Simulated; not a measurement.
# Ba4O18Nb10S, a composed functional: a self-consistent calculation at fixed positions

Program: an electronic-structure code (development build), plane waves with its own PAW datasets. The cell is a crystal's, with a point defect. It was generated, and needn't be a real material. It carries a charge of +1 e.

## Input

Lengths are in Å, energies in eV and positions fractional. Keys for the starting density, mixing and convergence are left out.

```yaml
crystal:
  lattice:
    - [8.455168, 0.154736, -0.01406]
    - [0.077368, 4.20245, 0.02082]
    - [-0.020607, 0.061027, 12.542342]
  atoms:
    - { symbol: Ba, position: [0.005788, 0.003495, 0.16388] }
    - { symbol: Ba, position: [0.501286, 0.996285, 0.171201] }
    - { symbol: Ba, position: [0.997944, 0.995086, 0.833257] }
    - { symbol: Ba, position: [0.50035, 0.992537, 0.832663] }
    - { symbol: O, position: [0.253311, 0.496677, 0.1616] }
    - { symbol: O, position: [0.751398, 0.50111, 0.161726] }
    - { symbol: O, position: [0.251293, 0.493211, 0.836371] }
    - { symbol: O, position: [0.753482, 0.491227, 0.84135] }
    - { symbol: O, position: [0.000973, 0.995646, 0.496146] }
    - { symbol: O, position: [0.499478, 0.009389, 0.500906] }
    - { symbol: Nb, position: [0.999049, 0.504414, 0.501315] }
    - { symbol: Nb, position: [0.496703, 0.516492, 0.501273] }
    - { symbol: Nb, position: [0.240874, 0.987908, 0.501057] }
    - { symbol: Nb, position: [0.757058, 0.987537, 0.497961] }
    - { symbol: O, position: [0.251627, 0.992677, 0.002256] }
    - { symbol: O, position: [0.755213, 0.989326, 0.001203] }
    - { symbol: O, position: [0.001157, 0.509977, 0.997061] }
    - { symbol: O, position: [0.497164, 0.504826, 0.999155] }
    - { symbol: Nb, position: [0.249418, 0.504608, 0.999004] }
    - { symbol: Nb, position: [0.755141, 0.502402, 0.002516] }
    - { symbol: O, position: [0.250467, 0.996176, 0.336241] }
    - { symbol: O, position: [0.749359, 0.007725, 0.334787] }
    - { symbol: O, position: [0.002116, 0.509474, 0.335703] }
    - { symbol: O, position: [0.50409, 0.483687, 0.331796] }
    - { symbol: O, position: [0.252338, 0.993621, 0.660927] }
    - { symbol: O, position: [0.752169, 0.008789, 0.660751] }
    - { symbol: O, position: [0.994421, 0.504075, 0.665495] }
    - { symbol: O, position: [0.502178, 0.500666, 0.664175] }
    - { symbol: Nb, position: [0.252907, 0.494711, 0.334351] }
    - { symbol: Nb, position: [0.755635, 0.509133, 0.335074] }
    - { symbol: Nb, position: [0.254634, 0.506165, 0.661633] }
    - { symbol: Nb, position: [0.755085, 0.509764, 0.662739] }
    - { symbol: S, position: [0.488907, 0.01879, 0.378157] }
kpoints:
  mp_grid: { grid: [2, 4, 2], shift: [0.5, 0.5, 0.5] }
magnetization:
  spin_polarized: false
scf:
  occupations: { method: fermi_dirac, width: 0.0583 }
  lower_state_search: "off"
hamiltonian:
  pseudopotentials: { kind: paw }
  xc: { exchange: b88, correlation: pbe }
total_charge: 1
basis:
  ecutwfc: 420
```

## Result

- Free energy: -80744.7869 eV per cell, -2446.8117 eV per atom (its zero depends on the PAW datasets)
- Energy extrapolated to zero smearing: -80744.7429 eV per cell
- Valence electrons: 283
- k-points at the start of the run: 8
- Spin: not polarised

Electrons near each atom are the smooth valence density's integral over a sphere (radii in Å: Ba 1.40, O 0.95, Nb 1.40, S 1.32). The spheres may overlap, only waves up to 11 Å⁻¹ are summed, and the values aren't ionic charges.

| Atom | Electrons |
|---|---|
| Ba 1 | 7.36 |
| Ba 2 | 7.43 |
| Ba 3 | 7.35 |
| Ba 4 | 7.34 |
| O 5 | 5.67 |
| O 6 | 5.69 |
| O 7 | 5.66 |
| O 8 | 5.66 |
| O 9 | 5.83 |
| O 10 | 6.07 |
| Nb 11 | 11.80 |
| Nb 12 | 11.92 |
| Nb 13 | 11.93 |
| Nb 14 | 11.86 |
| O 15 | 5.67 |
| O 16 | 5.67 |
| O 17 | 5.68 |
| O 18 | 5.65 |
| Nb 19 | 11.57 |
| Nb 20 | 11.60 |
| O 21 | 5.79 |
| O 22 | 5.77 |
| O 23 | 5.74 |
| O 24 | 5.79 |
| O 25 | 5.77 |
| O 26 | 5.75 |
| O 27 | 5.75 |
| O 28 | 5.75 |
| Nb 29 | 11.61 |
| Nb 30 | 11.60 |
| Nb 31 | 11.56 |
| Nb 32 | 11.59 |
| S 33 | 6.75 |

Long-wave Fourier components of the smooth valence density, as the integral over the cell of the density times exp(-iG·r), in electrons:

| h k l | d, Å | Re | Im |
|---|---|---|---|
| 0 0 1 | 12.542 | -36.2 | -4.52 |
| 1 0 0 | 8.451 | -3.37 | -0.52 |
| 1 0 -1 | 7.020 | 3.38 | -3.38 |
| 1 0 1 | 6.997 | 2.91 | 3.99 |
| 0 0 2 | 6.271 | 32.9 | 4.06 |
| 1 0 -2 | 5.045 | 2.00 | 3.45 |
| 1 0 2 | 5.027 | 1.98 | -4.05 |
| 2 0 0 | 4.225 | -39.0 | 4.31 |
| 0 1 0 | 4.200 | -39.1 | 4.29 |
| 0 0 3 | 4.181 | 28.8 | -0.82 |
| 2 0 -1 | 4.009 | -10.6 | 1.35 |
| 2 0 1 | 4.000 | -12.6 | -2.38 |
| 0 1 1 | 3.995 | -13.3 | -4.15 |
| 0 1 -1 | 3.971 | -11.0 | 1.67 |

This state isn't known to be the ground state.
